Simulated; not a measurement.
# BaTiO3, revPBE: a self-consistent calculation at fixed positions

Program: an electronic-structure code (development build), plane waves with its own PAW datasets. The cell is strained, with displaced atoms. It was generated, and needn't be a real material.

## Input

Lengths are in Å, energies in eV and positions fractional. Keys for the starting density, mixing and convergence are left out.

```yaml
crystal:
  lattice:
    - [3.997167, 0.015079, -0.109143]
    - [0.025191, 4.13521, -0.074402]
    - [-0.098992, -0.063647, 4.023709]
  atoms:
    - { symbol: Ba, position: [0.988025, 0.988646, 0.005178] }
    - { symbol: Ti, position: [0.49597, 0.478953, 0.480656] }
    - { symbol: O, position: [0.518195, 0.501764, 0.016376] }
    - { symbol: O, position: [0.023762, 0.50714, 0.513379] }
    - { symbol: O, position: [0.509087, 0.018942, 0.506344] }
kpoints:
  mp_grid: { grid: [5, 4, 5], shift: [0.5, 0.0, 0.0] }
magnetization:
  spin_polarized: false
scf:
  occupations: { method: fermi_dirac }
  lower_state_search: "off"
hamiltonian:
  pseudopotentials: { kind: paw }
  xc: revpbe
basis:
  ecutwfc: 420
```

## Result

- Free energy: -10173.0387 eV per cell, -2034.6077 eV per atom (its zero depends on the PAW datasets)
- Energy extrapolated to zero smearing: -10173.0387 eV per cell
- Valence electrons: 40
- k-points at the start of the run: 51
- Spin: not polarised

Electrons near each atom are the smooth valence density's integral over a sphere (radii in Å: Ba 1.40, Ti 1.40, O 0.95). The spheres may overlap, only waves up to 11 Å⁻¹ are summed, and the values aren't ionic charges.

| Atom | Electrons |
|---|---|
| Ba 1 | 7.44 |
| Ti 2 | 11.75 |
| O 3 | 5.71 |
| O 4 | 5.71 |
| O 5 | 5.69 |

Long-wave Fourier components of the smooth valence density, as its integral over the cell times exp(-iG·r), in electrons:

| h k l | d, Å | Re | Im |
|---|---|---|---|
| 0 1 0 | 4.133 | -8.52 | -1.13 |
| 0 0 1 | 4.018 | -8.49 | -1.14 |
| 1 0 0 | 3.993 | -8.56 | 0.27 |
| 0 1 -1 | 2.930 | 5.86 | 0.54 |
| 1 0 -1 | 2.908 | 5.74 | -0.06 |
| 1 1 0 | 2.884 | 5.72 | 2.69 |
| 1 -1 0 | 2.860 | 5.61 | -1.00 |
| 0 1 1 | 2.834 | 5.39 | 2.52 |
| 1 0 1 | 2.762 | 5.48 | 2.65 |
| 1 1 -1 | 2.413 | 7.50 | -0.89 |
| 1 -1 -1 | 2.345 | 7.35 | 1.70 |
| 1 -1 1 | 2.315 | 6.90 | -1.50 |
| 1 1 1 | 2.279 | 6.73 | -3.97 |
| 0 2 0 | 2.067 | 15.4 | 0.33 |

This state isn't known to be the ground state.
